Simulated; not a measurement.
# Zn2Ag2F6, PBE: a self-consistent calculation at fixed positions

Program: an electronic-structure code (development build), plane waves with its own PAW datasets. The cell is strained, with displaced atoms. It was generated, and needn't be a real material.

## Input

Lengths are in Å, energies in eV and positions fractional. Keys for the starting density, mixing and convergence are left out.

```yaml
crystal:
  lattice:
    - [3.868893, 0.104699, -3.888913]
    - [0.045951, 3.805126, -0.058747]
    - [3.826344, -0.012796, 3.846364]
  atoms:
    - { symbol: Zn, position: [0.003299, 0.480994, 0.466639] }
    - { symbol: Zn, position: [0.493322, 0.490107, 0.011325] }
    - { symbol: Ag, position: [0.991238, 0.011445, 0.983946] }
    - { symbol: Ag, position: [0.454517, 0.966687, 0.493098] }
    - { symbol: F, position: [0.244538, 0.528288, 0.25305] }
    - { symbol: F, position: [0.76675, 0.490926, 0.747574] }
    - { symbol: F, position: [0.268819, 0.488211, 0.757469] }
    - { symbol: F, position: [0.743828, 0.512992, 0.247205] }
    - { symbol: F, position: [0.00372, 0.968385, 0.517312] }
    - { symbol: F, position: [0.495921, 0.998548, 0.011951] }
kpoints:
  mp_grid: { grid: [4, 5, 4], shift: [0.0, 0.0, 0.5] }
magnetization:
  spin_polarized: false
scf:
  occupations: { method: fermi_dirac }
  lower_state_search: "off"
hamiltonian:
  pseudopotentials: { kind: paw }
  xc: pbe
basis:
  ecutwfc: 420
```

## Result

- Free energy: -26668.0629 eV per cell, -2666.8063 eV per atom (its zero depends on the PAW datasets)
- Energy extrapolated to zero smearing: -26668.0628 eV per cell
- Valence electrons: 104
- k-points at the start of the run: 40
- Spin: not polarised

Electrons near each atom are the smooth valence density's integral over a sphere (radii in Å: Zn 1.40, Ag 1.40, F 0.96). The spheres may overlap, only waves up to 11 Å⁻¹ are summed, and the values aren't ionic charges.

| Atom | Electrons |
|---|---|
| Zn 1 | 12.62 |
| Zn 2 | 12.63 |
| Ag 3 | 17.76 |
| Ag 4 | 17.79 |
| F 5 | 6.81 |
| F 6 | 6.72 |
| F 7 | 6.75 |
| F 8 | 6.78 |
| F 9 | 6.77 |
| F 10 | 6.76 |

Long-wave Fourier components of the smooth valence density, as its integral over the cell times exp(-iG·r), in electrons:

| h k l | d, Å | Re | Im |
|---|---|---|---|
| 1 0 0 | 5.482 | 0.53 | -4.68 |
| 0 0 1 | 5.425 | 0.36 | -1.68 |
| 1 0 -1 | 3.866 | -1.76 | 2.70 |
| 1 0 1 | 3.847 | -2.45 | 6.41 |
| 0 1 0 | 3.803 | -1.93 | 2.29 |
| 1 1 0 | 3.183 | 2.03 | -5.74 |
| 0 1 -1 | 3.121 | -2.08 | -7.42 |
| 0 1 1 | 3.107 | 1.95 | -1.05 |
| 1 -1 0 | 3.070 | -0.45 | 0.21 |
| 1 1 -1 | 2.753 | 28.2 | 2.95 |
| 2 0 0 | 2.741 | 27.6 | 9.64 |
| 1 1 1 | 2.737 | 27.2 | 9.23 |
| 0 0 2 | 2.713 | 27.9 | 3.95 |
| 1 -1 1 | 2.673 | 28.7 | 6.55 |

This state isn't known to be the ground state.
